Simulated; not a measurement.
# In4S8Ni2, a composed functional +U: a self-consistent calculation at fixed positions

Program: an electronic-structure code (development build), plane waves with its own PAW datasets. The cell is a known structure type with other elements put in, at an estimated volume. It was generated, and needn't be a real material.

## Input

Lengths are in Å, energies in eV and positions fractional. Keys for the starting density, mixing and convergence are left out.

```yaml
crystal:
  lattice:
    - [3.795498, 0.0, 0.0]
    - [-1.897749, 3.287, 0.0]
    - [0.0, 0.0, 24.330622]
  atoms:
    - { symbol: In, position: [0.0, 0.0, 0.25] }
    - { symbol: In, position: [0.0, 0.0, 0.75] }
    - { symbol: S, position: [0.3333, 0.6667, 0.1938] }
    - { symbol: S, position: [0.6667, 0.3333, 0.8062] }
    - { symbol: Ni, position: [0.3333, 0.6667, 0.594] }
    - { symbol: Ni, position: [0.6667, 0.3333, 0.406] }
    - { symbol: S, position: [0.3333, 0.6667, 0.9375] }
    - { symbol: S, position: [0.6667, 0.3333, 0.0625] }
    - { symbol: In, position: [0.3333, 0.6667, 0.0941] }
    - { symbol: In, position: [0.6667, 0.3333, 0.9059] }
    - { symbol: S, position: [0.3333, 0.6667, 0.6935] }
    - { symbol: S, position: [0.6667, 0.3333, 0.3065] }
    - { symbol: S, position: [0.3333, 0.6667, 0.4375] }
    - { symbol: S, position: [0.6667, 0.3333, 0.5625] }
kpoints:
  mp_grid: { grid: [6, 6, 1], shift: [0.0, 0.0, 0.0] }
magnetization:
  spin_polarized: false
scf:
  occupations: { method: fermi_dirac }
  lower_state_search: "off"
hamiltonian:
  pseudopotentials: { kind: paw }
  xc: { exchange: r2scan, correlation: pbesol }
  hubbard:
    projectors: all-electron-ortho-atomic
    sites: [{ species: Ni, l: d, u_eff: 2.17 }]
basis:
  ecutwfc: 500
```

## Result

- Free energy: -41454.9895 eV per cell, -2961.0707 eV per atom (its zero depends on the PAW datasets)
- Energy extrapolated to zero smearing: -41454.8308 eV per cell
- Valence electrons: 136
- k-points at the start of the run: 13
- Spin: not polarised

Electrons near each atom are the smooth valence density's integral over a sphere (radii in Å: In 1.40, S 1.32, Ni 1.38). The spheres may overlap, only waves up to 11 Å⁻¹ are summed, and the values aren't ionic charges.

| Atom | Electrons |
|---|---|
| In 1 | 11.44 |
| In 2 | 11.44 |
| S 3 | 5.52 |
| S 4 | 5.52 |
| Ni 5 | 17.45 |
| Ni 6 | 17.45 |
| S 7 | 5.67 |
| S 8 | 5.67 |
| In 9 | 11.79 |
| In 10 | 11.79 |
| S 11 | 5.40 |
| S 12 | 5.40 |
| S 13 | 5.21 |
| S 14 | 5.21 |

Eigenvalues of the Hubbard occupation matrices (for one spin):

- Ni 5 3d: 0.79 0.79 0.86 0.96 0.96
- Ni 6 3d: 0.79 0.79 0.86 0.96 0.96

Long-wave Fourier components of the smooth valence density, as its integral over the cell times exp(-iG·r), in electrons:

| h k l | d, Å | Re | Im |
|---|---|---|---|
| 0 0 1 | 24.331 | -8.52 | 0.00 |
| 0 0 2 | 12.165 | -3.26 | 0.00 |
| 0 0 3 | 8.110 | 2.15 | 0.00 |
| 0 0 4 | 6.083 | -14.2 | 0.00 |
| 0 0 5 | 4.866 | 11.4 | 0.00 |
| 0 0 6 | 4.055 | -66.0 | 0.00 |
| 0 0 7 | 3.476 | 6.49 | 0.00 |
| 0 1 0 | 3.287 | -18.3 | 0.00 |
| 1 0 0 | 3.287 | -18.3 | 0.00 |
| 1 -1 0 | 3.287 | -18.4 | 0.00 |
| 0 1 1 | 3.257 | -1.04 | 0.00 |
| 0 1 -1 | 3.257 | 10.7 | 0.00 |
| 1 0 1 | 3.257 | 10.7 | 0.00 |
| 1 0 -1 | 3.257 | -1.04 | 0.00 |

This state isn't known to be the ground state.
